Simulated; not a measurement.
# Co2MoB4, PBE: a self-consistent calculation at fixed positions

Program: an electronic-structure code (development build), plane waves with its own PAW datasets. The cell is strained, with displaced atoms. It was generated, and needn't be a real material.

## Input

Lengths are in Å, energies in eV and positions fractional. Keys for the starting density, mixing and convergence are left out.

```yaml
crystal:
  lattice:
    - [-0.055558, 0.005133, 2.964356]
    - [2.941465, 0.022406, -0.056681]
    - [1.544248, 6.392305, -1.49983]
  atoms:
    - { symbol: Co, position: [0.183021, 0.830799, 0.355295], spin: 3, spin_axis: [-0.4382, -0.25456, 0.86208] }
    - { symbol: Co, position: [0.870409, 0.190991, 0.627121], spin: 3, spin_axis: [-0.94215, -0.3351, -0.00829] }
    - { symbol: Mo, position: [0.463231, 0.944469, 0.017065], spin: 2, spin_axis: [-0.2264, -0.1248, 0.96601] }
    - { symbol: B, position: [0.383224, 0.612005, 0.756067] }
    - { symbol: B, position: [0.579579, 0.368053, 0.253442] }
    - { symbol: B, position: [0.01524, 0.550994, 0.878092] }
    - { symbol: B, position: [0.029605, 0.481972, 0.105337] }
kpoints:
  mp_grid: { grid: [6, 6, 3], shift: [0.5, 0.0, 0.5] }
magnetization:
  noncollinear: true
  spin_orbit: false
scf:
  occupations: { method: fermi_dirac }
hamiltonian:
  pseudopotentials: { kind: paw }
  xc: pbe
basis:
  ecutwfc: 420
```

## Result

- Free energy: -15829.5303 eV per cell, -2261.3615 eV per atom (its zero depends on the PAW datasets)
- Energy extrapolated to zero smearing: -15829.4687 eV per cell
- Valence electrons: 60
- k-points at the start of the run: 108
- Spin: spinor wavefunctions, with every site's spin moment under 0.01 μB

Electrons near each atom are the smooth valence density's integral over a sphere (radii in Å: Co 1.39, Mo 1.40, B 1.15). The spheres may overlap, only waves up to 11 Å⁻¹ are summed, and the values aren't ionic charges.

| Atom | Electrons |
|---|---|
| Co 1 | 17.29 |
| Co 2 | 17.06 |
| Mo 3 | 14.21 |
| B 4 | 3.54 |
| B 5 | 3.61 |
| B 6 | 4.36 |
| B 7 | 4.34 |

Long-wave Fourier components of the smooth valence density, as its integral over the cell times exp(-iG·r), in electrons:

| h k l | d, Å | Re | Im |
|---|---|---|---|
| 0 0 1 | 6.383 | -4.82 | -2.25 |
| 0 0 2 | 3.192 | 1.90 | -1.92 |
| 1 0 0 | 2.889 | 6.88 | -4.80 |
| 1 0 -1 | 2.884 | -0.12 | -4.67 |
| 0 1 1 | 2.874 | 12.9 | 1.76 |
| 0 1 0 | 2.855 | 12.8 | 2.04 |
| 1 0 1 | 2.436 | -25.3 | 1.70 |
| 0 1 2 | 2.436 | -14.7 | -0.05 |
| 1 0 -2 | 2.427 | -22.8 | 3.09 |
| 0 1 -1 | 2.402 | -15.8 | 5.67 |
| 0 0 3 | 2.128 | 20.4 | 1.15 |
| 1 -1 -1 | 2.128 | 14.7 | -2.67 |
| 1 1 0 | 2.048 | 14.8 | -6.40 |
| 1 -1 -2 | 2.023 | -19.7 | 2.80 |

This state isn't known to be the ground state.
